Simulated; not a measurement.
# CY, a composed functional: a self-consistent calculation at fixed positions

Program: an electronic-structure code (development build), plane waves with its own PAW datasets. The cell is a known structure type with other elements put in, then strained and with its atoms displaced. It was generated, and needn't be a real material.

## Input

Lengths are in Å, energies in eV and positions fractional. Keys for the starting density, mixing and convergence are left out.

```yaml
crystal:
  lattice:
    - [0.066753, 2.381784, 2.393419]
    - [2.434417, 0.007005, 2.453166]
    - [2.439464, 2.446578, 0.001958]
  atoms:
    - { symbol: C, position: [0.930686, 0.093641, 0.026514] }
    - { symbol: "Y", position: [0.55074, 0.465012, 0.520123] }
kpoints:
  mp_grid: { grid: [7, 6, 6], shift: [0.5, 0.0, 0.0] }
magnetization:
  spin_polarized: false
scf:
  occupations: { method: fermi_dirac, width: 0.0534 }
  lower_state_search: "off"
hamiltonian:
  pseudopotentials: { kind: paw }
  xc: { exchange: { rpw86: 0.38, slater: 0.62 }, correlation: lyp }
basis:
  ecutwfc: 420
```

## Result

- Free energy: -4014.4718 eV per cell, -2007.2359 eV per atom (its zero depends on the PAW datasets)
- Energy extrapolated to zero smearing: -4014.4631 eV per cell
- Valence electrons: 15
- k-points at the start of the run: 128
- Spin: not polarised

Electrons near each atom are the smooth valence density's integral over a sphere (radii in Å: C 1.06, Y 1.40). The spheres may overlap, only waves up to 11 Å⁻¹ are summed, and the values aren't ionic charges.

| Atom | Electrons |
|---|---|
| C 1 | 3.79 |
| Y 2 | 9.45 |

Long-wave Fourier components of the smooth valence density, as its integral over the cell times exp(-iG·r), in electrons:

| h k l | d, Å | Re | Im |
|---|---|---|---|
| 1 1 1 | 2.814 | -2.66 | 0.38 |
| 0 0 1 | 2.811 | -2.66 | 0.24 |
| 0 1 0 | 2.803 | -2.95 | -2.35 |
| 1 0 0 | 2.712 | -2.54 | 2.42 |
| 1 1 0 | 2.421 | 5.78 | -0.68 |
| 1 0 1 | 2.409 | 5.35 | -1.16 |
| 0 1 1 | 2.402 | 5.23 | -0.96 |
| 0 1 -1 | 1.729 | 2.55 | 0.36 |
| 1 2 1 | 1.728 | 2.43 | -0.62 |
| 1 1 2 | 1.728 | 2.54 | -1.05 |
| 2 1 1 | 1.687 | 2.28 | -0.87 |
| 1 0 -1 | 1.683 | 2.37 | 0.06 |
| 1 -1 0 | 1.676 | 1.89 | -0.30 |
| 1 2 0 | 1.475 | -0.91 | -0.37 |

This state isn't known to be the ground state.
